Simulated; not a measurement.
# BeCo, r2SCAN: a self-consistent calculation at fixed positions

Program: an electronic-structure code (development build), plane waves with its own PAW datasets. The cell matches entry 9008806 of the Crystallography Open Database, at 0.990 times its volume per atom.

## Input

Lengths are in Å, energies in eV and positions fractional. Keys for the starting density, mixing and convergence are left out.

```yaml
crystal:
  lattice:
    - [2.59764, 0.0, 0.0]
    - [0.0, 2.59764, 0.0]
    - [0.0, 0.0, 2.59764]
  atoms:
    - { symbol: Be, position: [0.0, 0.0, 0.0] }
    - { symbol: Co, position: [0.5, 0.5, 0.5] }
kpoints:
  mp_grid: { grid: [7, 7, 7], shift: [0.0, 0.0, 0.0] }
magnetization:
  spin_polarized: false
scf:
  occupations: { method: methfessel_paxton, width: 0.0153 }
  lower_state_search: "off"
hamiltonian:
  pseudopotentials: { kind: paw }
  xc: r2scan
basis:
  ecutwfc: 500
```

## Result

- Free energy: -5225.2223 eV per cell, -2612.6111 eV per atom (its zero depends on the PAW datasets)
- Energy extrapolated to zero smearing: -5225.2222 eV per cell
- Valence electrons: 19
- k-points at the start of the run: 20
- Spin: not polarised

Electrons near each atom are the smooth valence density's integral over a sphere (radii in Å: Be 1.31, Co 1.39). The spheres may overlap, only waves up to 11 Å⁻¹ are summed, and the values aren't ionic charges.

| Atom | Electrons |
|---|---|
| Be 1 | 2.62 |
| Co 2 | 17.19 |

Long-wave Fourier components of the smooth valence density, as its integral over the cell times exp(-iG·r), in electrons:

| h k l | d, Å | Re | Im |
|---|---|---|---|
| 0 0 1 | 2.598 | -11.2 | 0.00 |
| 0 1 0 | 2.598 | -11.2 | 0.00 |
| 1 0 0 | 2.598 | -11.2 | 0.00 |
| 0 1 1 | 1.837 | 8.81 | 0.00 |
| 0 1 -1 | 1.837 | 8.81 | 0.00 |
| 1 0 1 | 1.837 | 8.81 | 0.00 |
| 1 0 -1 | 1.837 | 8.81 | 0.00 |
| 1 1 0 | 1.837 | 8.81 | 0.00 |
| 1 -1 0 | 1.837 | 8.81 | 0.00 |
| 1 1 1 | 1.500 | -7.17 | 0.00 |
| 1 1 -1 | 1.500 | -7.17 | 0.00 |
| 1 -1 1 | 1.500 | -7.17 | 0.00 |
| 1 -1 -1 | 1.500 | -7.17 | 0.00 |
| 0 0 2 | 1.299 | 5.71 | 0.00 |

This state isn't known to be the ground state.
